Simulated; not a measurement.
# IrTi, a composed functional: a self-consistent calculation at fixed positions

Program: an electronic-structure code (development build), plane waves with its own PAW datasets. The cell is a known structure type with other elements put in, at an estimated volume. It was generated, and needn't be a real material.

## Input

Lengths are in Å, energies in eV and positions fractional. Keys for the starting density, mixing and convergence are left out.

```yaml
crystal:
  lattice:
    - [3.118529, 0.0, 0.0]
    - [0.0, 3.118529, 0.0]
    - [0.0, 0.0, 3.118529]
  atoms:
    - { symbol: Ir, position: [0.0, 0.0, 0.0] }
    - { symbol: Ti, position: [0.5, 0.5, 0.5] }
kpoints:
  mp_grid: { grid: [6, 6, 6], shift: [0.0, 0.0, 0.0] }
magnetization:
  spin_polarized: false
scf:
  occupations: { method: tetrahedron }
  lower_state_search: "off"
hamiltonian:
  pseudopotentials: { kind: paw }
  xc: { exchange: { rpbe: 0.3, b88: 0.7 }, correlation: pbesol }
basis:
  ecutwfc: 420
```

## Result

- Free energy: -14492.3184 eV per cell, -7246.1592 eV per atom (its zero depends on the PAW datasets)
- Valence electrons: 29
- k-points at the start of the run: 20
- Spin: not polarised

Electrons near each atom are the smooth valence density's integral over a sphere (radii in Å: Ir 1.40, Ti 1.40). The spheres may overlap, only waves up to 11 Å⁻¹ are summed, and the values aren't ionic charges.

| Atom | Electrons |
|---|---|
| Ir 1 | 16.10 |
| Ti 2 | 11.16 |

Long-wave Fourier components of the smooth valence density, as its integral over the cell times exp(-iG·r), in electrons:

| h k l | d, Å | Re | Im |
|---|---|---|---|
| 0 0 1 | 3.119 | 2.83 | 0.00 |
| 0 1 0 | 3.119 | 2.83 | 0.00 |
| 1 0 0 | 3.119 | 2.83 | 0.00 |
| 0 1 1 | 2.205 | 12.1 | 0.00 |
| 0 1 -1 | 2.205 | 12.1 | 0.00 |
| 1 0 1 | 2.205 | 12.1 | 0.00 |
| 1 0 -1 | 2.205 | 12.1 | 0.00 |
| 1 1 0 | 2.205 | 12.1 | 0.00 |
| 1 -1 0 | 2.205 | 12.1 | 0.00 |
| 1 1 1 | 1.800 | 0.41 | 0.00 |
| 1 1 -1 | 1.800 | 0.41 | 0.00 |
| 1 -1 1 | 1.800 | 0.41 | 0.00 |
| 1 -1 -1 | 1.800 | 0.41 | 0.00 |
| 0 0 2 | 1.559 | 6.44 | 0.00 |

This state isn't known to be the ground state.
